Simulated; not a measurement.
# Rh4Si4Tm2, revPBE +U: a self-consistent calculation at fixed positions

Program: an electronic-structure code (development build), plane waves with its own PAW datasets. The cell is a slab in vacuum. It was generated, and needn't be a real material.

## Input

Lengths are in Å, energies in eV and positions fractional. Keys for the starting density, mixing and convergence are left out.

```yaml
crystal:
  lattice:
    - [5.554534, 0.0, 0.0]
    - [1.515291, 3.815626, 0.0]
    - [0.0, 0.0, 23.55309362]
  atoms:
    - { symbol: Rh, position: [0.74227, 0.647146, 0.46002866], spin: 0.7 }
    - { symbol: Rh, position: [0.042994, 0.428416, 0.63171012], spin: 0.7 }
    - { symbol: Rh, position: [0.5691, 0.244939, 0.37520624], spin: 0.7 }
    - { symbol: Rh, position: [0.857711, 0.083896, 0.54268548], spin: 0.7 }
    - { symbol: Si, position: [0.538285, 0.269579, 0.48703218] }
    - { symbol: Si, position: [0.86801, 0.093653, 0.63911323] }
    - { symbol: Si, position: [0.773419, 0.590471, 0.36088678] }
    - { symbol: Si, position: [0.122606, 0.467901, 0.51627937] }
    - { symbol: Tm, position: [0.116292, 0.975697, 0.41367659], spin: 1.4 }
    - { symbol: Tm, position: [0.461578, 0.826003, 0.57564271], spin: 1.4 }
  symmetry: { detect: false, time_reversal: true }
kpoints:
  mp_grid: { grid: [4, 5, 1], shift: [0.5, 0.0, 0.0] }
magnetization:
  spin_polarized: true
scf:
  occupations: { method: fermi_dirac, width: 0.0448 }
hamiltonian:
  pseudopotentials: { kind: paw }
  xc: revpbe
  hubbard:
    projectors: all-electron-ortho-atomic
    sites: [{ species: Tm, l: f, u_eff: 4.32 }]
efield:
  axis: 3
  dipole_correction: true
basis:
  ecutwfc: 420
```

## Result

- Free energy: -54026.4159 eV per cell, -5402.6416 eV per atom (its zero depends on the PAW datasets)
- Energy extrapolated to zero smearing: -54026.3823 eV per cell
- Valence electrons: 130
- k-points at the start of the run: 10
- Spin: collinear
- Total spin moment of the cell: about 2.2 μB

Electrons near each atom are the smooth valence density's integral over a sphere (radii in Å: Rh 1.40, Si 1.40, Tm 1.40). The spheres may overlap, only waves up to 11 Å⁻¹ are summed, and the values aren't ionic charges. The spin moments are the program's own, from other spheres that don't overlap.

| Atom | Electrons | Spin moment, μB |
|---|---|---|
| Rh 1 | 16.63 | 0.00 |
| Rh 2 | 16.48 | 0.00 |
| Rh 3 | 16.37 | 0.00 |
| Rh 4 | 16.72 | 0.00 |
| Si 5 | 4.24 | 0.00 |
| Si 6 | 4.24 | 0.00 |
| Si 7 | 3.72 | 0.00 |
| Si 8 | 3.71 | 0.00 |
| Tm 9 | 20.91 | 1.17 |
| Tm 10 | 20.97 | 1.10 |

Long-wave Fourier components of the smooth valence density, as its integral over the cell times exp(-iG·r), in electrons:

| h k l | d, Å | Re | Im |
|---|---|---|---|
| 0 0 1 | 23.553 | -109 | -0.47 |
| 0 0 2 | 11.777 | 56.5 | 0.99 |
| 0 0 3 | 7.851 | -1.49 | -0.95 |
| 0 0 4 | 5.888 | -32.5 | -0.63 |
| 1 0 0 | 5.162 | 6.18 | 13.4 |
| 1 0 1 | 5.043 | -0.59 | -5.58 |
| 1 0 -1 | 5.043 | -8.17 | -19.7 |
| 1 0 2 | 4.728 | -3.62 | 6.39 |
| 1 0 -2 | 4.728 | 4.80 | 16.5 |
| 0 0 5 | 4.711 | 38.7 | 3.99 |
| 1 0 3 | 4.313 | 2.63 | -18.8 |
| 1 0 -3 | 4.313 | 1.15 | -4.56 |
| 0 0 6 | 3.925 | -26.9 | -7.86 |
| 1 0 4 | 3.882 | 2.82 | 35.0 |

This state isn't known to be the ground state. An open f shell has many self-consistent states, and a run often ends in a higher one.
